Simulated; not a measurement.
# Si2OF5H, PBE: a self-consistent calculation at fixed positions

Program: an electronic-structure code (development build), plane waves with its own PAW datasets. The system is an isolated atom, molecule or cluster in a periodic box.

## Input

Lengths are in Å, energies in eV and positions fractional. Keys for the starting density, mixing and convergence are left out.

```yaml
crystal:
  lattice:
    - [16.274533, 0.0, 0.0]
    - [0.0, 13.743886, 0.0]
    - [0.0, 0.0, 13.173246]
  atoms:
    - { symbol: Si, position: [0.405064525, 0.541167639, 0.520262721] }
    - { symbol: O, position: [0.49978835, 0.575681526, 0.594336776] }
    - { symbol: Si, position: [0.582513434, 0.515678834, 0.534541536] }
    - { symbol: F, position: [0.385676486, 0.424183252, 0.573416981] }
    - { symbol: H, position: [0.426094738, 0.534011727, 0.420338601] }
    - { symbol: F, position: [0.328359744, 0.611179729, 0.541943199] }
    - { symbol: F, position: [0.671640256, 0.553096328, 0.585022569] }
    - { symbol: F, position: [0.569351031, 0.388820271, 0.549416311] }
    - { symbol: F, position: [0.582819523, 0.551304819, 0.405663224] }
kpoints:
  mp_grid: { grid: [1, 1, 1], shift: [0.0, 0.0, 0.0] }
magnetization:
  spin_polarized: false
scf:
  occupations: { method: fermi_dirac }
  lower_state_search: "off"
hamiltonian:
  pseudopotentials: { kind: paw }
  xc: pbe
basis:
  ecutwfc: 420
```

## Result

- Free energy: -5901.4417 eV per cell, -655.7157 eV per atom (its zero depends on the PAW datasets)
- Energy extrapolated to zero smearing: -5901.4417 eV per cell
- Valence electrons: 50
- k-points at the start of the run: 1
- Spin: not polarised

Electrons near each atom are the smooth valence density's integral over a sphere (radii in Å: Si 1.40, O 0.95, F 0.96, H 0.66). The spheres may overlap, only waves up to 11 Å⁻¹ are summed, and the values aren't ionic charges.

| Atom | Electrons |
|---|---|
| Si 1 | 5.25 |
| O 2 | 5.67 |
| Si 3 | 5.28 |
| F 4 | 6.67 |
| H 5 | 0.79 |
| F 6 | 6.76 |
| F 7 | 6.71 |
| F 8 | 6.66 |
| F 9 | 6.67 |

Long-wave Fourier components of the smooth valence density, as its integral over the cell times exp(-iG·r), in electrons:

| h k l | d, Å | Re | Im |
|---|---|---|---|
| 1 0 0 | 16.274 | -37.3 | 1.16 |
| 0 1 0 | 13.744 | -43.2 | 5.42 |
| 0 0 1 | 13.173 | -44.1 | 10.9 |
| 1 1 0 | 10.500 | 33.3 | -4.44 |
| 1 -1 0 | 10.500 | 31.4 | 0.52 |
| 1 0 1 | 10.239 | 34.0 | -7.59 |
| 1 0 -1 | 10.239 | 31.5 | 7.02 |
| 0 1 1 | 9.510 | 38.1 | -13.5 |
| 0 1 -1 | 9.510 | 37.8 | 4.52 |
| 1 1 1 | 8.211 | -31.3 | 9.04 |
| 1 1 -1 | 8.211 | -28.0 | -3.31 |
| 1 -1 1 | 8.211 | -27.1 | 5.02 |
| 1 -1 -1 | 8.211 | -26.6 | -6.42 |
| 2 0 0 | 8.137 | 10.3 | -3.36 |

This state isn't known to be the ground state.
